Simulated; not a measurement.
# Ca2Mo2O8, r2SCAN: a self-consistent calculation at fixed positions

Program: an electronic-structure code (development build), plane waves with its own PAW datasets. The cell is strained, with displaced atoms. It was generated, and needn't be a real material.

## Input

Lengths are in Å, energies in eV and positions fractional. Keys for the starting density, mixing and convergence are left out.

```yaml
crystal:
  lattice:
    - [-2.67151853, 5.49384967, 2.58546904]
    - [2.56608233, -5.48184817, 2.54373766]
    - [2.66483484, 5.47872354, -2.56027846]
  atoms:
    - { symbol: Ca, position: [0.60807883, 0.25113267, 0.8654065] }
    - { symbol: Ca, position: [0.38747258, 0.74804119, 0.13778913] }
    - { symbol: Mo, position: [0.11988089, 0.24876298, 0.3721056] }
    - { symbol: Mo, position: [0.8778638, 0.74915908, 0.63152121] }
    - { symbol: O, position: [0.17655284, 0.12001694, 0.87130985] }
    - { symbol: O, position: [0.75274419, 0.38371387, 0.55680304] }
    - { symbol: O, position: [0.82756802, 0.88216968, 0.12905483] }
    - { symbol: O, position: [0.25310996, 0.6255941, 0.44815679] }
    - { symbol: O, position: [0.04287118, 0.32923193, 0.72654062] }
    - { symbol: O, position: [0.39443979, 0.17453852, 0.218212] }
    - { symbol: O, position: [0.96138013, 0.68219293, 0.28269954] }
    - { symbol: O, position: [0.61276258, 0.82628226, 0.77912145] }
kpoints:
  mp_grid: { grid: [4, 5, 4], shift: [0.5, 0.0, 0.5] }
magnetization:
  spin_polarized: false
scf:
  occupations: { method: fermi_dirac }
  lower_state_search: "off"
hamiltonian:
  pseudopotentials: { kind: paw }
  xc: r2scan
basis:
  ecutwfc: 500
```

## Result

- Free energy: -18135.5793 eV per cell, -1511.2983 eV per atom (its zero depends on the PAW datasets)
- Energy extrapolated to zero smearing: -18135.5793 eV per cell
- Valence electrons: 96
- k-points at the start of the run: 40
- Spin: not polarised

Electrons near each atom are the smooth valence density's integral over a sphere (radii in Å: Ca 1.40, Mo 1.40, O 0.95). The spheres may overlap, only waves up to 11 Å⁻¹ are summed, and the values aren't ionic charges.

| Atom | Electrons |
|---|---|
| Ca 1 | 8.53 |
| Ca 2 | 8.53 |
| Mo 3 | 14.55 |
| Mo 4 | 14.77 |
| O 5 | 5.99 |
| O 6 | 6.03 |
| O 7 | 6.00 |
| O 8 | 5.96 |
| O 9 | 5.67 |
| O 10 | 5.68 |
| O 11 | 5.67 |
| O 12 | 5.70 |

Long-wave Fourier components of the smooth valence density, as its integral over the cell times exp(-iG·r), in electrons:

| h k l | d, Å | Re | Im |
|---|---|---|---|
| 1 -1 1 | 5.486 | 2.83 | 0.06 |
| 1 -1 0 | 4.723 | 7.58 | -0.35 |
| 0 0 1 | 4.719 | -6.94 | 0.29 |
| 1 0 0 | 4.654 | 10.6 | -0.10 |
| 0 1 -1 | 4.638 | 10.4 | -0.03 |
| 1 0 -1 | 3.706 | 0.41 | -0.20 |
| 0 1 0 | 3.619 | 0.11 | 0.32 |
| 2 -1 0 | 3.077 | 27.6 | 0.64 |
| 0 1 -2 | 3.065 | -28.4 | -0.52 |
| 1 0 1 | 3.024 | -26.9 | 0.07 |
| 1 -2 1 | 3.018 | 26.8 | -0.27 |
| 2 -2 1 | 2.999 | 7.77 | -0.11 |
| 1 -1 2 | 2.996 | -8.29 | 0.18 |
| 2 -1 1 | 2.984 | -5.70 | 0.10 |

This state isn't known to be the ground state.
